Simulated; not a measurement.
# Ag3Y3Ge3, HSE06: a self-consistent calculation at fixed positions

Program: an electronic-structure code (development build), plane waves with its own PAW datasets. The cell is a known structure type with other elements put in, then strained and with its atoms displaced. It was generated, and needn't be a real material.

## Input

Lengths are in Å, energies in eV and positions fractional. Keys for the starting density, mixing and convergence are left out.

```yaml
crystal:
  lattice:
    - [3.685433, 6.027714, 0.114583]
    - [-3.43687, 5.884206, -0.124437]
    - [0.1412, -0.003361, 4.156035]
  atoms:
    - { symbol: Ag, position: [0.992055, 0.044334, 0.057706] }
    - { symbol: Ag, position: [0.320149, 0.322939, 0.451665] }
    - { symbol: Ag, position: [0.676873, 0.67694, 0.522631] }
    - { symbol: "Y", position: [0.569817, 0.407937, 0.017867] }
    - { symbol: "Y", position: [0.413591, 0.986858, 0.057787] }
    - { symbol: "Y", position: [0.937779, 0.63919, 0.045569] }
    - { symbol: Ge, position: [0.228621, 0.795978, 0.479097] }
    - { symbol: Ge, position: [0.7471, 0.039876, 0.49559] }
    - { symbol: Ge, position: [0.976057, 0.237824, 0.543024] }
kpoints:
  mp_grid: { grid: [2, 2, 3], shift: [0, 0, 0] }
magnetization:
  spin_polarized: false
scf:
  occupations: { method: methfessel_paxton, width: 0.2386 }
hamiltonian:
  pseudopotentials: { kind: paw }
  xc: hse06
basis:
  ecutwfc: 420
```

## Result

The hybrid ran on the mesh above. Its free energy and density were then corrected to a 3×3×4 mesh, by adding the change that a PBE run showed between the two meshes.

- Free energy: -47223.0351 eV per cell, -5247.0039 eV per atom (its zero depends on the PAW datasets)
- Valence electrons: 132
- k-points at the start of the run: 8
- Spin: not polarised

Electrons near each atom are the smooth valence density's integral over a sphere (radii in Å: Ag 1.40, Y 1.40, Ge 1.40). The spheres may overlap, only waves up to 11 Å⁻¹ are summed, and the values aren't ionic charges.

| Atom | Electrons |
|---|---|
| Ag 1 | 18.61 |
| Ag 2 | 18.32 |
| Ag 3 | 18.42 |
| Y 4 | 8.94 |
| Y 5 | 9.01 |
| Y 6 | 8.93 |
| Ge 7 | 13.03 |
| Ge 8 | 13.18 |
| Ge 9 | 13.25 |

Long-wave Fourier components of the smooth valence density, as the integral over the cell of the density times exp(-iG·r), in electrons:

| h k l | d, Å | Re | Im |
|---|---|---|---|
| 1 0 0 | 6.215 | 8.59 | 5.29 |
| 0 1 0 | 5.994 | 13.7 | -5.58 |
| 1 1 0 | 5.952 | 7.49 | -5.82 |
| 0 0 1 | 4.149 | -28.2 | -12.0 |
| 1 -1 0 | 3.553 | 24.1 | 7.20 |
| 1 0 1 | 3.545 | 1.56 | 0.05 |
| 2 1 0 | 3.527 | 24.9 | -12.0 |
| 0 1 -1 | 3.509 | 9.12 | 5.06 |
| 1 1 -1 | 3.410 | 4.31 | 0.57 |
| 1 2 0 | 3.405 | 30.6 | -4.53 |
| 1 1 1 | 3.398 | 16.4 | -2.52 |
| 1 0 -1 | 3.363 | 15.3 | 0.93 |
| 0 1 1 | 3.321 | 5.61 | -4.30 |
| 2 0 0 | 3.107 | -3.61 | 5.29 |

This state isn't known to be the ground state.
